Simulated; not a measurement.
# In4Sr2As4, r2SCAN: a self-consistent calculation at fixed positions

Program: an electronic-structure code (development build), plane waves with its own PAW datasets. The cell is strained, with displaced atoms. It was generated, and needn't be a real material.

## Input

Lengths are in Å, energies in eV and positions fractional. Keys for the starting density, mixing and convergence are left out.

```yaml
crystal:
  lattice:
    - [2.16625, 3.559808, -0.047913]
    - [-1.997053, 3.462122, -0.114799]
    - [0.286887, -0.402938, 17.874353]
  atoms:
    - { symbol: In, position: [0.353246, 0.328054, 0.172113] }
    - { symbol: In, position: [0.711521, 0.654024, 0.676626] }
    - { symbol: In, position: [0.306714, 0.346757, 0.323539] }
    - { symbol: In, position: [0.671421, 0.632958, 0.827945] }
    - { symbol: Sr, position: [0.98056, 0.987576, 0.006242] }
    - { symbol: Sr, position: [0.968746, 0.067722, 0.499688] }
    - { symbol: As, position: [0.348749, 0.313684, 0.613702] }
    - { symbol: As, position: [0.655709, 0.683213, 0.10865] }
    - { symbol: As, position: [0.287187, 0.349412, 0.8939] }
    - { symbol: As, position: [0.665893, 0.66501, 0.389891] }
kpoints:
  mp_grid: { grid: [5, 5, 1], shift: [0.5, 0.0, 0.5] }
magnetization:
  spin_polarized: false
scf:
  occupations: { method: gaussian, width: 0.0172 }
  lower_state_search: "off"
hamiltonian:
  pseudopotentials: { kind: paw }
  xc: r2scan
basis:
  ecutwfc: 500
```

## Result

- Free energy: -49022.9133 eV per cell, -4902.2913 eV per atom (its zero depends on the PAW datasets)
- Energy extrapolated to zero smearing: -49022.9133 eV per cell
- Valence electrons: 132
- k-points at the start of the run: 13
- Spin: not polarised

Electrons near each atom are the smooth valence density's integral over a sphere (radii in Å: In 1.40, Sr 1.40, As 1.40). The spheres may overlap, only waves up to 11 Å⁻¹ are summed, and the values aren't ionic charges.

| Atom | Electrons |
|---|---|
| In 1 | 11.58 |
| In 2 | 11.56 |
| In 3 | 11.54 |
| In 4 | 11.53 |
| Sr 5 | 8.11 |
| Sr 6 | 8.09 |
| As 7 | 14.28 |
| As 8 | 14.35 |
| As 9 | 14.27 |
| As 10 | 14.28 |

Long-wave Fourier components of the smooth valence density, as the integral over the cell of the density times exp(-iG·r), in electrons:

| h k l | d, Å | Re | Im |
|---|---|---|---|
| 0 0 1 | 17.853 | 1.17 | -0.31 |
| 0 0 2 | 8.926 | 0.70 | -0.82 |
| 0 0 3 | 5.951 | 1.72 | -1.14 |
| 0 0 4 | 4.463 | -45.2 | 0.81 |
| 1 0 0 | 3.655 | -25.0 | 1.74 |
| 1 0 1 | 3.584 | -2.32 | 1.15 |
| 1 0 -1 | 3.577 | 3.05 | -5.44 |
| 0 0 5 | 3.571 | -2.77 | -1.42 |
| 1 1 0 | 3.505 | -30.9 | -1.09 |
| 0 1 0 | 3.502 | -30.3 | -2.52 |
| 0 1 -1 | 3.471 | -0.89 | 5.37 |
| 1 1 -1 | 3.470 | -2.38 | 2.94 |
| 1 1 1 | 3.409 | 2.24 | 0.06 |
| 0 1 1 | 3.404 | -0.68 | 1.21 |

This state isn't known to be the ground state.
